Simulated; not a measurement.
# Zn16O16, PBE +U: a self-consistent calculation at fixed positions

Program: an electronic-structure code (development build), plane waves with its own PAW datasets. The cell is a crystal's, with a point defect. It was generated, and needn't be a real material.

## Input

Lengths are in Å, energies in eV and positions fractional. Keys for the starting density, mixing and convergence are left out.

```yaml
crystal:
  lattice:
    - [6.47384647, 0.0, 0.0]
    - [-3.23692324, 5.60651551, 0.0]
    - [0.0, 0.0, 10.45526206]
  atoms:
    - { symbol: Zn, position: [0.166666667, 0.833333333, 0.0] }
    - { symbol: Zn, position: [0.166666667, 0.833333333, 0.5] }
    - { symbol: Zn, position: [0.186351505, 0.343175753, 0.003572798] }
    - { symbol: Zn, position: [0.166666667, 0.333333333, 0.5] }
    - { symbol: Zn, position: [0.656824247, 0.813648495, 0.003572798] }
    - { symbol: Zn, position: [0.666666667, 0.833333333, 0.5] }
    - { symbol: Zn, position: [0.656824247, 0.343175753, 0.003572798] }
    - { symbol: Zn, position: [0.666666667, 0.333333333, 0.5] }
    - { symbol: Zn, position: [0.333333333, 0.666666667, 0.25] }
    - { symbol: Zn, position: [0.333333333, 0.666666667, 0.75] }
    - { symbol: Zn, position: [0.333333333, 0.166666667, 0.25] }
    - { symbol: Zn, position: [0.333333333, 0.166666667, 0.75] }
    - { symbol: Zn, position: [0.833333333, 0.666666667, 0.25] }
    - { symbol: Zn, position: [0.833333333, 0.666666667, 0.75] }
    - { symbol: Zn, position: [0.833333333, 0.166666667, 0.25] }
    - { symbol: Zn, position: [0.833333333, 0.166666667, 0.73885598] }
    - { symbol: O, position: [0.166666667, 0.833333333, 0.1895] }
    - { symbol: O, position: [0.166666667, 0.833333333, 0.6895] }
    - { symbol: O, position: [0.166666667, 0.333333333, 0.1895] }
    - { symbol: O, position: [0.166666667, 0.333333333, 0.6895] }
    - { symbol: O, position: [0.666666667, 0.833333333, 0.1895] }
    - { symbol: O, position: [0.666666667, 0.833333333, 0.6895] }
    - { symbol: O, position: [0.666666667, 0.333333333, 0.1895] }
    - { symbol: O, position: [0.666666667, 0.333333333, 0.6895] }
    - { symbol: O, position: [0.333333333, 0.666666667, 0.4395] }
    - { symbol: O, position: [0.333333333, 0.666666667, 0.9395] }
    - { symbol: O, position: [0.333333333, 0.166666667, 0.4395] }
    - { symbol: O, position: [0.333333333, 0.166666667, 0.9395] }
    - { symbol: O, position: [0.833333333, 0.666666667, 0.4395] }
    - { symbol: O, position: [0.833333333, 0.666666667, 0.9395] }
    - { symbol: O, position: [0.833333333, 0.166666667, 0.4395] }
    - { symbol: O, position: [0.833333333, 0.166666667, 0.9395], spin: 1.0 }
kpoints:
  mp_grid: { grid: [3, 3, 2], shift: [0.0, 0.0, 0.5] }
magnetization:
  spin_polarized: true
scf:
  occupations: { method: fermi_dirac }
hamiltonian:
  pseudopotentials: { kind: paw }
  xc: pbe
  hubbard:
    projectors: all-electron-ortho-atomic
    sites: [{ species: O, l: p, u_eff: 8.79 }]
basis:
  ecutwfc: 420
total_charge: 1
```

## Result

- Free energy: -62160.1233 eV per cell, -1942.5039 eV per atom (its zero depends on the PAW datasets)
- Energy extrapolated to zero smearing: -62160.1231 eV per cell
- Valence electrons: 287
- k-points at the start of the run: 4
- Spin: collinear

Electrons near each atom are the smooth valence density's integral over a sphere (radii in Å: Zn 1.40, O 0.95). The spheres may overlap, only waves up to 11 Å⁻¹ are summed, and the values aren't ionic charges. The spin moments are the program's own, from other spheres that don't overlap.

| Atom | Electrons | Spin moment, μB |
|---|---|---|
| Zn 1 | 11.75 | 0.00 |
| Zn 2 | 11.76 | 0.00 |
| Zn 3 | 11.77 | 0.01 |
| Zn 4 | 11.76 | 0.00 |
| Zn 5 | 11.77 | 0.01 |
| Zn 6 | 11.76 | 0.00 |
| Zn 7 | 11.77 | 0.01 |
| Zn 8 | 11.76 | 0.00 |
| Zn 9 | 11.76 | 0.00 |
| Zn 10 | 11.76 | 0.00 |
| Zn 11 | 11.76 | 0.00 |
| Zn 12 | 11.76 | 0.00 |
| Zn 13 | 11.76 | 0.00 |
| Zn 14 | 11.76 | 0.00 |
| Zn 15 | 11.75 | 0.00 |
| Zn 16 | 11.72 | 0.04 |
| O 17 | 5.83 | 0.00 |
| O 18 | 5.83 | 0.00 |
| O 19 | 5.83 | 0.01 |
| O 20 | 5.83 | 0.01 |
| O 21 | 5.83 | 0.01 |
| O 22 | 5.83 | 0.01 |
| O 23 | 5.83 | 0.01 |
| O 24 | 5.83 | 0.01 |
| O 25 | 5.83 | 0.00 |
| O 26 | 5.84 | 0.00 |
| O 27 | 5.83 | 0.00 |
| O 28 | 5.84 | 0.00 |
| O 29 | 5.83 | 0.00 |
| O 30 | 5.84 | 0.00 |
| O 31 | 5.83 | 0.00 |
| O 32 | 5.54 | 0.74 |

Long-wave Fourier components of the smooth valence density, as its integral over the cell times exp(-iG·r), in electrons:

| h k l | d, Å | Re | Im |
|---|---|---|---|
| 0 0 1 | 10.455 | -1.04 | -0.90 |
| 0 1 0 | 5.606 | -2.36 | 1.55 |
| 1 0 0 | 5.606 | -2.36 | -1.55 |
| 1 -1 0 | 5.606 | 2.36 | -1.55 |
| 0 0 2 | 5.228 | -0.09 | -2.94 |
| 0 1 1 | 4.941 | -2.94 | 2.13 |
| 0 1 -1 | 4.941 | -2.34 | 1.96 |
| 1 0 1 | 4.941 | -2.34 | -1.96 |
| 1 0 -1 | 4.941 | -2.94 | -2.13 |
| 1 -1 1 | 4.941 | 2.94 | -2.13 |
| 1 -1 -1 | 4.941 | 2.34 | -1.96 |
| 0 1 2 | 3.823 | -3.58 | 0.72 |
| 0 1 -2 | 3.823 | -0.47 | 1.62 |
| 1 0 2 | 3.823 | -0.47 | -1.62 |

This state isn't known to be the ground state.
